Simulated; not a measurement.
# Ag3BO3, a composed functional: a self-consistent calculation at fixed positions

Program: an electronic-structure code (development build), plane waves with its own PAW datasets. The cell is strained, with displaced atoms. It was generated, and needn't be a real material.

## Input

Lengths are in Å, energies in eV and positions fractional. Keys for the starting density, mixing and convergence are left out.

```yaml
crystal:
  lattice:
    - [4.897459, 2.804367, 1.123853]
    - [-4.907894, 2.824339, 1.119052]
    - [0.012079, -5.625433, 1.113175]
  atoms:
    - { symbol: Ag, position: [0.491864, 0.504159, 0.993484] }
    - { symbol: Ag, position: [9.4e-05, 0.500992, 0.499994] }
    - { symbol: Ag, position: [0.517142, 0.010796, 0.5171] }
    - { symbol: B, position: [0.007005, 0.009077, 0.006961] }
    - { symbol: O, position: [0.863931, 0.13274, 4.2e-05] }
    - { symbol: O, position: [0.00239, 0.855788, 0.134027] }
    - { symbol: O, position: [0.128966, 0.995494, 0.858078] }
kpoints:
  mp_grid: { grid: [6, 6, 6], shift: [0.5, 0.0, 0.0] }
magnetization:
  spin_polarized: false
scf:
  occupations: { method: gaussian, width: 0.1432 }
  lower_state_search: "off"
hamiltonian:
  pseudopotentials: { kind: paw }
  xc: { exchange: { rpbe: 0.53, pbe: 0.47 }, correlation: lyp }
basis:
  ecutwfc: 420
```

## Result

- Free energy: -24637.5413 eV per cell, -3519.6488 eV per atom (its zero depends on the PAW datasets)
- Energy extrapolated to zero smearing: -24637.5391 eV per cell
- Valence electrons: 78
- k-points at the start of the run: 108
- Spin: not polarised

Electrons near each atom are the smooth valence density's integral over a sphere (radii in Å: Ag 1.40, B 1.15, O 0.95). The spheres may overlap, only waves up to 11 Å⁻¹ are summed, and the values aren't ionic charges.

| Atom | Electrons |
|---|---|
| Ag 1 | 18.04 |
| Ag 2 | 18.06 |
| Ag 3 | 18.08 |
| B 4 | 5.93 |
| O 5 | 5.94 |
| O 6 | 5.86 |
| O 7 | 5.92 |

Long-wave Fourier components of the smooth valence density, as its integral over the cell times exp(-iG·r), in electrons:

| h k l | d, Å | Re | Im |
|---|---|---|---|
| 1 -1 0 | 4.903 | -7.75 | -1.13 |
| 0 1 -1 | 4.889 | -7.74 | -2.45 |
| 1 0 -1 | 4.872 | -7.46 | 2.51 |
| 1 0 0 | 3.122 | -0.80 | 0.73 |
| 0 1 0 | 3.121 | -1.18 | -0.18 |
| 0 0 1 | 3.116 | -1.06 | 2.02 |
| 1 -2 1 | 2.831 | -14.0 | -2.16 |
| 2 -1 -1 | 2.821 | -13.8 | -0.92 |
| 1 1 -2 | 2.813 | -13.9 | -1.05 |
| 1 -1 1 | 2.633 | 37.8 | -0.03 |
| 1 1 -1 | 2.629 | 38.1 | -1.04 |
| 1 -1 -1 | 2.627 | 38.0 | 0.99 |
| 2 -2 0 | 2.451 | 27.5 | -7.54 |
| 0 2 -2 | 2.444 | 28.1 | -9.74 |

This state isn't known to be the ground state.
